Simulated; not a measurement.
# Au10Eu2, PBE: a self-consistent calculation at fixed positions

Program: an electronic-structure code (development build), plane waves with its own PAW datasets. The cell is strained, with displaced atoms. It was generated, and needn't be a real material.

## Input

Lengths are in Å, energies in eV and positions fractional. Keys for the starting density, mixing and convergence are left out.

```yaml
crystal:
  lattice:
    - [5.570899, -0.038781, -0.191742]
    - [-2.976356, 5.066743, 4.687847]
    - [2.661714, -4.807246, 4.222203]
  atoms:
    - { symbol: Au, position: [0.274394, 0.768231, 0.123982] }
    - { symbol: Au, position: [0.355368, 0.360253, 0.639411] }
    - { symbol: Au, position: [0.671738, 0.692613, 0.325096] }
    - { symbol: Au, position: [0.616646, 0.136967, 0.807622] }
    - { symbol: Eu, position: [0.043595, 0.063593, 0.020224] }
    - { symbol: Eu, position: [0.008035, 0.535375, 0.479868] }
    - { symbol: Au, position: [0.406845, 0.197358, 0.253286] }
    - { symbol: Au, position: [0.481551, 0.708802, 0.766303] }
    - { symbol: Au, position: [0.528471, 0.500319, 0.955095] }
    - { symbol: Au, position: [0.472244, 0.036867, 0.513632] }
    - { symbol: Au, position: [0.976214, 0.489866, 0.940726] }
    - { symbol: Au, position: [0.972408, 0.006697, 0.593937] }
kpoints:
  mp_grid: { grid: [4, 3, 3], shift: [0.0, 0.5, 0.5] }
magnetization:
  spin_polarized: false
scf:
  occupations: { method: fermi_dirac }
  lower_state_search: "off"
hamiltonian:
  pseudopotentials: { kind: paw }
  xc: pbe
basis:
  ecutwfc: 420
```

## Result

- Free energy: -149011.2798 eV per cell, -12417.6066 eV per atom (its zero depends on the PAW datasets)
- Energy extrapolated to zero smearing: -149010.3160 eV per cell
- Valence electrons: 224
- k-points at the start of the run: 19
- Spin: not polarised

Electrons near each atom are the smooth valence density's integral over a sphere (radii in Å: Au 1.40, Eu 1.40). The spheres may overlap, only waves up to 11 Å⁻¹ are summed, and the values aren't ionic charges.

| Atom | Electrons |
|---|---|
| Au 1 | 18.17 |
| Au 2 | 18.26 |
| Au 3 | 17.80 |
| Au 4 | 18.28 |
| Eu 5 | 14.75 |
| Eu 6 | 14.68 |
| Au 7 | 17.96 |
| Au 8 | 18.42 |
| Au 9 | 18.21 |
| Au 10 | 18.20 |
| Au 11 | 18.15 |
| Au 12 | 18.12 |

Long-wave Fourier components of the smooth valence density, as the integral over the cell of the density times exp(-iG·r), in electrons:

| h k l | d, Å | Re | Im |
|---|---|---|---|
| 0 1 0 | 6.781 | -3.88 | -0.93 |
| 0 0 1 | 6.412 | 1.98 | 19.8 |
| 0 1 -1 | 4.911 | -35.0 | 8.46 |
| 1 -1 0 | 4.867 | 7.06 | -6.14 |
| 1 -1 1 | 4.861 | -32.8 | 2.45 |
| 1 0 0 | 4.817 | -33.6 | -13.1 |
| 1 0 1 | 4.573 | -4.98 | -9.98 |
| 0 1 1 | 4.442 | -4.32 | 1.49 |
| 1 -2 1 | 3.529 | 7.82 | 7.03 |
| 1 -2 0 | 3.433 | 26.8 | 0.76 |
| 0 2 0 | 3.391 | 19.2 | -37.5 |
| 1 0 -1 | 3.389 | 11.0 | 3.02 |
| 1 1 0 | 3.381 | -6.02 | 1.83 |
| 1 -1 -1 | 3.319 | 16.7 | 3.90 |

This state isn't known to be the ground state. Spin polarisation was switched off, and a magnetic state may lie much lower.
